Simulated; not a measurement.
# La2W4, PBEsol with spin-orbit coupling: a self-consistent calculation at fixed positions

Program: an electronic-structure code (development build), plane waves with its own PAW datasets. The cell is a known structure type with other elements put in, at an estimated volume. It was generated, and needn't be a real material.

## Input

Lengths are in Å, energies in eV and positions fractional. Keys for the starting density, mixing and convergence are left out.

```yaml
crystal:
  lattice:
    - [0.0, 4.10025, 4.10025]
    - [4.10025, 0.0, 4.10025]
    - [4.10025, 4.10025, 0.0]
  atoms:
    - { symbol: La, position: [0.0, 0.0, 0.0] }
    - { symbol: La, position: [0.25, 0.25, 0.25] }
    - { symbol: W, position: [0.625, 0.625, 0.625] }
    - { symbol: W, position: [0.125, 0.625, 0.625] }
    - { symbol: W, position: [0.625, 0.625, 0.125] }
    - { symbol: W, position: [0.625, 0.125, 0.625] }
kpoints:
  mp_grid: { grid: [4, 4, 4], shift: [0.0, 0.0, 0.0] }
magnetization:
  noncollinear: true
  spin_orbit: true
scf:
  occupations: { method: gaussian, width: 0.0498 }
hamiltonian:
  pseudopotentials: { kind: paw_fr }
  xc: pbesol
basis:
  ecutwfc: 420
```

## Result

- Free energy: -53452.7280 eV per cell, -8908.7880 eV per atom (its zero depends on the PAW datasets)
- Energy extrapolated to zero smearing: -53452.7223 eV per cell
- Valence electrons: 78
- k-points at the start of the run: 8
- Spin: spinor wavefunctions, with every site's spin moment under 0.01 μB

Electrons near each atom are the smooth valence density's integral over a sphere (radii in Å: La 1.40, W 1.40). The spheres may overlap, only waves up to 11 Å⁻¹ are summed, and the values aren't ionic charges.

| Atom | Electrons |
|---|---|
| La 1 | 8.29 |
| La 2 | 8.29 |
| W 3 | 12.28 |
| W 4 | 12.28 |
| W 5 | 12.28 |
| W 6 | 12.28 |

Long-wave Fourier components of the smooth valence density, as its integral over the cell times exp(-iG·r), in electrons:

| h k l | d, Å | Re | Im |
|---|---|---|---|
| 0 0 1 | 4.735 | -7.94 | 7.94 |
| 0 1 0 | 4.735 | -7.94 | 7.94 |
| 1 0 0 | 4.735 | -7.94 | 7.94 |
| 1 1 1 | 4.735 | -7.94 | -7.94 |
| 0 1 -1 | 2.899 | 7.50 | 0.00 |
| 1 0 -1 | 2.899 | 7.50 | 0.00 |
| 1 1 2 | 2.899 | 7.50 | 0.00 |
| 1 2 1 | 2.899 | 7.50 | 0.00 |
| 1 -1 0 | 2.899 | 7.50 | 0.00 |
| 2 1 1 | 2.899 | 7.50 | 0.00 |
| 0 1 2 | 2.473 | 10.6 | 10.6 |
| 0 2 1 | 2.473 | 10.6 | 10.6 |
| 1 0 2 | 2.473 | 10.6 | 10.6 |
| 1 1 -1 | 2.473 | 10.6 | -10.6 |

This state isn't known to be the ground state.
